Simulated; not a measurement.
# Pr2B2Cl2, r2SCAN: a self-consistent calculation at fixed positions

Program: an electronic-structure code (development build), plane waves with its own PAW datasets. The cell is a known structure type with other elements put in, then strained and with its atoms displaced. It was generated, and needn't be a real material.

## Input

Lengths are in Å, energies in eV and positions fractional. Keys for the starting density, mixing and convergence are left out.

```yaml
crystal:
  lattice:
    - [4.094788, 0.071213, 0.039909]
    - [0.071213, 4.042487, 0.013156]
    - [0.06709, 0.022117, 6.885592]
  atoms:
    - { symbol: Pr, position: [0.05755, 0.440392, 0.166539] }
    - { symbol: Pr, position: [0.519433, 0.035627, 0.812411] }
    - { symbol: B, position: [0.990028, 0.949321, 0.014072] }
    - { symbol: B, position: [0.492599, 0.485036, 0.979734] }
    - { symbol: Cl, position: [0.035561, 0.517354, 0.638331] }
    - { symbol: Cl, position: [0.481844, 0.013876, 0.381206] }
kpoints:
  mp_grid: { grid: [5, 5, 3], shift: [0.0, 0.0, 0.0] }
magnetization:
  spin_polarized: false
scf:
  occupations: { method: fermi_dirac, width: 0.0265 }
  lower_state_search: standard
hamiltonian:
  pseudopotentials: { kind: paw }
  xc: r2scan
basis:
  ecutwfc: 500
```

## Result

- Free energy: -16377.8778 eV per cell, -2729.6463 eV per atom (its zero depends on the PAW datasets)
- Energy extrapolated to zero smearing: -16377.8719 eV per cell
- Valence electrons: 46
- k-points at the start of the run: 38
- Spin: not polarised

Electrons near each atom are the smooth valence density's integral over a sphere (radii in Å: Pr 1.40, B 1.15, Cl 1.28). The spheres may overlap, only waves up to 11 Å⁻¹ are summed, and the values aren't ionic charges.

| Atom | Electrons |
|---|---|
| Pr 1 | 10.74 |
| Pr 2 | 10.65 |
| B 3 | 2.81 |
| B 4 | 2.96 |
| Cl 5 | 6.22 |
| Cl 6 | 6.24 |

Long-wave Fourier components of the smooth valence density, as its integral over the cell times exp(-iG·r), in electrons:

| h k l | d, Å | Re | Im |
|---|---|---|---|
| 0 0 1 | 6.885 | 6.40 | 1.25 |
| 1 0 0 | 4.092 | -0.58 | -3.48 |
| 0 1 0 | 4.041 | 0.28 | -4.12 |
| 1 0 1 | 3.548 | -1.45 | -6.02 |
| 0 1 1 | 3.494 | -2.36 | 3.40 |
| 1 0 -1 | 3.488 | 3.44 | 6.03 |
| 0 1 -1 | 3.476 | 0.16 | -6.45 |
| 0 0 2 | 3.442 | -4.61 | -0.86 |
| 1 1 0 | 2.927 | -14.4 | 3.53 |
| 1 -1 0 | 2.826 | -12.5 | 2.20 |
| 1 1 1 | 2.711 | -0.09 | 0.57 |
| 1 1 -1 | 2.676 | 4.42 | 0.77 |
| 1 0 2 | 2.660 | -1.74 | -12.7 |
| 0 1 2 | 2.628 | -0.40 | 13.5 |

This state isn't known to be the ground state.
